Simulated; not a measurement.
# CNH3, a composed functional: a self-consistent calculation at fixed positions

Program: an electronic-structure code (development build), plane waves with its own PAW datasets. The system is an isolated atom, molecule or cluster in a periodic box.

## Input

Lengths are in Å, energies in eV and positions fractional. Keys for the starting density, mixing and convergence are left out.

```yaml
crystal:
  lattice:
    - [11.137791, 0.0, 0.0]
    - [0.0, 12.813929, 0.0]
    - [0.0, 0.0, 11.296161]
  atoms:
    - { symbol: C, position: [0.513417814, 0.453230465, 0.506083268] }
    - { symbol: "N", position: [0.548100556, 0.548839033, 0.527684085] }
    - { symbol: H, position: [0.550626252, 0.390592988, 0.556926396] }
    - { symbol: H, position: [0.449373748, 0.438338917, 0.443073604] }
    - { symbol: H, position: [0.512307038, 0.609407012, 0.478468041] }
kpoints:
  mp_grid: { grid: [1, 1, 1], shift: [0.0, 0.0, 0.0] }
magnetization:
  spin_polarized: false
scf:
  occupations: { method: fixed }
  lower_state_search: "off"
hamiltonian:
  pseudopotentials: { kind: paw }
  xc:
    exchange: { pbe: { weight: 1.0, kappa: 0.652, mu: 0.1021 } }
    correlation: lda
basis:
  ecutwfc: 420
```

## Result

- Free energy: -679.5098 eV per cell, -135.9020 eV per atom (its zero depends on the PAW datasets)
- Valence electrons: 12
- k-points at the start of the run: 1
- Spin: not polarised

Electrons near each atom are the smooth valence density's integral over a sphere (radii in Å: C 1.06, N 1.02, H 0.66). The spheres may overlap, only waves up to 11 Å⁻¹ are summed, and the values aren't ionic charges.

| Atom | Electrons |
|---|---|
| C 1 | 4.74 |
| N 2 | 5.28 |
| H 3 | 0.90 |
| H 4 | 0.96 |
| H 5 | 0.93 |

Long-wave Fourier components of the smooth valence density, as its integral over the cell times exp(-iG·r), in electrons:

| h k l | d, Å | Re | Im |
|---|---|---|---|
| 0 1 0 | 12.814 | -10.8 | 0.07 |
| 0 0 1 | 11.296 | -11.4 | 0.98 |
| 1 0 0 | 11.138 | -11.2 | 1.97 |
| 0 1 1 | 8.474 | 10.1 | -0.97 |
| 0 1 -1 | 8.474 | 10.4 | 0.79 |
| 1 1 0 | 8.406 | 9.74 | -1.80 |
| 1 -1 0 | 8.406 | 10.5 | -1.74 |
| 1 0 1 | 7.931 | 10.1 | -2.76 |
| 1 0 -1 | 7.931 | 11.1 | -0.97 |
| 1 1 1 | 6.744 | -8.71 | 2.54 |
| 1 1 -1 | 6.744 | -9.76 | 0.93 |
| 1 -1 1 | 6.744 | -9.61 | 2.43 |
| 1 -1 -1 | 6.744 | -10.2 | 0.83 |
| 0 2 0 | 6.407 | 7.79 | -0.18 |

This state isn't known to be the ground state.
